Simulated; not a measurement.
# Tl4F8O2Se2, a composed functional: a self-consistent calculation at fixed positions

Program: an electronic-structure code (development build), plane waves with its own PAW datasets. The cell is a known structure type with other elements put in, at an estimated volume, with no exact symmetry. It was generated, and needn't be a real material.

## Input

Lengths are in Å, energies in eV and positions fractional. Keys for the starting density, mixing and convergence are left out.

```yaml
crystal:
  lattice:
    - [6.22185365, 0.26193575, 0.0772954]
    - [2.82453017, -6.60753351, -0.17332176]
    - [-0.08278999, -0.20764575, -6.48589727]
  atoms:
    - { symbol: Tl, position: [0.568159, 0.862076, 0.748205] }
    - { symbol: Tl, position: [0.434986, 0.135421, 0.233494] }
    - { symbol: F, position: [0.120614, 0.233165, 0.940494] }
    - { symbol: F, position: [0.894635, 0.766304, 0.460925] }
    - { symbol: F, position: [0.320496, 0.782585, 0.04642] }
    - { symbol: F, position: [0.666342, 0.229302, 0.555092] }
    - { symbol: F, position: [0.865234, 0.80402, 0.050625] }
    - { symbol: F, position: [0.125343, 0.205863, 0.557154] }
    - { symbol: F, position: [0.661973, 0.220316, 0.9559] }
    - { symbol: F, position: [0.336088, 0.777358, 0.445859] }
    - { symbol: Tl, position: [0.243107, 0.518405, 0.73757] }
    - { symbol: Tl, position: [0.756598, 0.486227, 0.252389] }
    - { symbol: O, position: [0.789702, 0.437237, 0.751686] }
    - { symbol: O, position: [0.230106, 0.533171, 0.245701] }
    - { symbol: Se, position: [0.896014, 0.207389, 0.740245] }
    - { symbol: Se, position: [0.105097, 0.798688, 0.254574] }
kpoints:
  mp_grid: { grid: [3, 3, 3], shift: [0.5, 0.5, 0.5] }
magnetization:
  spin_polarized: false
scf:
  occupations: { method: methfessel_paxton, width: 0.1864 }
  lower_state_search: "off"
hamiltonian:
  pseudopotentials: { kind: paw }
  xc: { exchange: { rpbe: 0.28, b88: 0.72 }, correlation: pbesol }
basis:
  ecutwfc: 420
```

## Result

- Free energy: -64580.2475 eV per cell, -4036.2655 eV per atom (its zero depends on the PAW datasets)
- Energy extrapolated to zero smearing: -64580.2475 eV per cell
- Valence electrons: 152
- k-points at the start of the run: 14
- Spin: not polarised

Electrons near each atom are the smooth valence density's integral over a sphere (radii in Å: Tl 1.40, F 0.96, O 0.95, Se 1.40). The spheres may overlap, only waves up to 11 Å⁻¹ are summed, and the values aren't ionic charges.

| Atom | Electrons |
|---|---|
| Tl 1 | 11.13 |
| Tl 2 | 11.15 |
| F 3 | 6.72 |
| F 4 | 6.69 |
| F 5 | 6.71 |
| F 6 | 6.76 |
| F 7 | 6.70 |
| F 8 | 6.72 |
| F 9 | 6.70 |
| F 10 | 6.74 |
| Tl 11 | 11.13 |
| Tl 12 | 11.12 |
| O 13 | 5.93 |
| O 14 | 5.62 |
| Se 15 | 16.93 |
| Se 16 | 15.93 |

Long-wave Fourier components of the smooth valence density, as its integral over the cell times exp(-iG·r), in electrons:

| h k l | d, Å | Re | Im |
|---|---|---|---|
| 0 1 0 | 6.711 | -0.39 | -0.98 |
| 0 0 1 | 6.475 | -0.89 | 1.03 |
| 1 0 0 | 5.819 | 11.6 | -0.53 |
| 1 1 0 | 5.461 | 12.1 | 0.15 |
| 0 1 1 | 4.811 | 29.3 | -1.48 |
| 0 1 -1 | 4.522 | -25.2 | -0.87 |
| 1 0 -1 | 4.432 | 13.9 | -0.97 |
| 1 0 1 | 4.231 | -18.1 | 1.74 |
| 1 1 1 | 4.188 | 14.6 | 0.93 |
| 1 1 -1 | 4.161 | -18.3 | 1.99 |
| 1 -1 0 | 3.781 | -23.7 | 0.01 |
| 1 2 0 | 3.493 | -22.4 | 0.57 |
| 1 -1 -1 | 3.362 | 44.5 | 1.50 |
| 0 2 0 | 3.355 | -40.1 | 2.86 |

This state isn't known to be the ground state.
